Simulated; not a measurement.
# Na2Fe2F6Ga2Ge2Li2, a composed functional: a self-consistent calculation at fixed positions

Program: an electronic-structure code (development build), plane waves with its own PAW datasets. The cell is a stack of two films. It was generated, and needn't be a real material.

## Input

Lengths are in Å, energies in eV and positions fractional. Keys for the starting density, mixing and convergence are left out.

```yaml
crystal:
  lattice:
    - [4.735061, -0.036842, -0.054658]
    - [-0.055143, 7.445432, 0.032796]
    - [-0.084182, 0.033747, 7.688435]
  atoms:
    - { symbol: Na, position: [0.837216, 0.840767, 0.287942] }
    - { symbol: Na, position: [0.786765, 0.33106, 0.033626] }
    - { symbol: Fe, position: [0.517433, 0.043371, 0.407377] }
    - { symbol: Fe, position: [0.441686, 0.552953, 0.41909] }
    - { symbol: F, position: [0.30434, 0.800813, 0.436118] }
    - { symbol: F, position: [0.552357, 0.339465, 0.381327] }
    - { symbol: F, position: [0.152133, 0.12368, 0.23464] }
    - { symbol: F, position: [0.578744, 0.636557, 0.084375] }
    - { symbol: F, position: [0.582644, 0.993625, 0.123569] }
    - { symbol: F, position: [0.139008, 0.487952, 0.216253] }
    - { symbol: Ga, position: [0.482329, 0.167617, 0.749127] }
    - { symbol: Ga, position: [0.9988, 0.647352, 0.881568] }
    - { symbol: Ge, position: [0.487918, 0.557447, 0.738615] }
    - { symbol: Ge, position: [0.974275, 0.012842, 0.861028] }
    - { symbol: Li, position: [0.995441, 0.359955, 0.605055] }
    - { symbol: Li, position: [0.992716, 0.837425, 0.60943] }
kpoints:
  mp_grid: { grid: [4, 3, 3], shift: [0.0, 0.5, 0.5] }
magnetization:
  spin_polarized: false
scf:
  occupations: { method: fermi_dirac }
  lower_state_search: "off"
hamiltonian:
  pseudopotentials: { kind: paw }
  xc: { exchange: b88, correlation: pbe }
basis:
  ecutwfc: 420
```

## Result

- Free energy: -33412.3567 eV per cell, -2088.2723 eV per atom (its zero depends on the PAW datasets)
- Energy extrapolated to zero smearing: -33412.0581 eV per cell
- Valence electrons: 152
- k-points at the start of the run: 19
- Spin: not polarised

Electrons near each atom are the smooth valence density's integral over a sphere (radii in Å: Na 1.40, Fe 1.40, F 0.96, Ga 1.40, Ge 1.40, Li 1.40). The spheres may overlap, only waves up to 11 Å⁻¹ are summed, and the values aren't ionic charges.

| Atom | Electrons |
|---|---|
| Na 1 | 8.50 |
| Na 2 | 8.25 |
| Fe 3 | 15.12 |
| Fe 4 | 16.12 |
| F 5 | 6.71 |
| F 6 | 6.74 |
| F 7 | 6.60 |
| F 8 | 6.61 |
| F 9 | 6.64 |
| F 10 | 6.62 |
| Ga 11 | 11.78 |
| Ga 12 | 11.75 |
| Ge 13 | 12.79 |
| Ge 14 | 12.65 |
| Li 15 | 2.39 |
| Li 16 | 2.84 |

Long-wave Fourier components of the smooth valence density, as its integral over the cell times exp(-iG·r), in electrons:

| h k l | d, Å | Re | Im |
|---|---|---|---|
| 0 0 1 | 7.687 | -5.57 | -7.87 |
| 0 1 0 | 7.445 | -1.13 | 4.29 |
| 0 1 1 | 5.371 | 1.48 | -5.89 |
| 0 1 -1 | 5.325 | -1.37 | 3.41 |
| 1 0 0 | 4.734 | -27.8 | 2.76 |
| 1 0 -1 | 4.072 | 33.5 | 7.40 |
| 1 -1 0 | 4.022 | 6.29 | -2.43 |
| 1 0 1 | 3.991 | 32.5 | 25.8 |
| 1 1 0 | 3.968 | 12.2 | 16.5 |
| 0 0 2 | 3.843 | -13.2 | 32.9 |
| 0 2 0 | 3.722 | 27.5 | -26.7 |
| 1 -1 -1 | 3.599 | -13.2 | -8.21 |
| 1 1 -1 | 3.546 | 0.19 | -20.0 |
| 1 -1 1 | 3.530 | 14.5 | 3.20 |

This state isn't known to be the ground state.
